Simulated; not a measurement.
# As2Rh2Cs2, r2SCAN: a self-consistent calculation at fixed positions

Program: an electronic-structure code (development build), plane waves with its own PAW datasets. The cell is a known structure type with other elements put in, then strained and with its atoms displaced. It was generated, and needn't be a real material.

## Input

Lengths are in Å, energies in eV and positions fractional. Keys for the starting density, mixing and convergence are left out.

```yaml
crystal:
  lattice:
    - [4.461831, -0.001651, 0.01561]
    - [-0.001651, 4.426122, -0.003912]
    - [0.028609, -0.00717, 8.229457]
  atoms:
    - { symbol: As, position: [0.040323, 0.443219, 0.183605] }
    - { symbol: As, position: [0.437127, 0.954832, 0.811486] }
    - { symbol: Rh, position: [0.930833, 0.037163, 0.031014] }
    - { symbol: Rh, position: [0.489351, 0.481576, 0.978419] }
    - { symbol: Cs, position: [0.008267, 0.529387, 0.642931] }
    - { symbol: Cs, position: [0.503399, 0.983447, 0.372852] }
kpoints:
  mp_grid: { grid: [4, 4, 3], shift: [0.0, 0.0, 0.5] }
magnetization:
  spin_polarized: false
scf:
  occupations: { method: fermi_dirac, width: 0.0121 }
  lower_state_search: "off"
hamiltonian:
  pseudopotentials: { kind: paw }
  xc: r2scan
basis:
  ecutwfc: 500
```

## Result

- Free energy: -33932.1950 eV per cell, -5655.3658 eV per atom (its zero depends on the PAW datasets)
- Energy extrapolated to zero smearing: -33932.1934 eV per cell
- Valence electrons: 82
- k-points at the start of the run: 26
- Spin: not polarised

Electrons near each atom are the smooth valence density's integral over a sphere (radii in Å: As 1.40, Rh 1.40, Cs 1.40). The spheres may overlap, only waves up to 11 Å⁻¹ are summed, and the values aren't ionic charges.

| Atom | Electrons |
|---|---|
| As 1 | 14.20 |
| As 2 | 14.03 |
| Rh 3 | 16.13 |
| Rh 4 | 16.04 |
| Cs 5 | 6.75 |
| Cs 6 | 6.72 |

Long-wave Fourier components of the smooth valence density, as its integral over the cell times exp(-iG·r), in electrons:

| h k l | d, Å | Re | Im |
|---|---|---|---|
| 0 0 1 | 8.229 | 32.6 | -0.25 |
| 1 0 0 | 4.462 | -0.68 | -3.18 |
| 0 1 0 | 4.426 | 0.10 | -4.09 |
| 0 0 2 | 4.115 | 6.87 | -1.89 |
| 1 0 1 | 3.934 | 2.53 | -15.9 |
| 1 0 -1 | 3.911 | -3.35 | 19.2 |
| 0 1 -1 | 3.901 | 6.46 | -15.2 |
| 0 1 1 | 3.895 | -8.35 | 3.85 |
| 1 -1 0 | 3.143 | -5.51 | 11.2 |
| 1 1 0 | 3.141 | -2.99 | -2.90 |
| 1 0 2 | 3.035 | 0.77 | -18.2 |
| 0 1 -2 | 3.016 | 4.29 | -15.9 |
| 1 0 -2 | 3.014 | -4.36 | 34.1 |
| 0 1 2 | 3.011 | -5.63 | 9.25 |

This state isn't known to be the ground state.
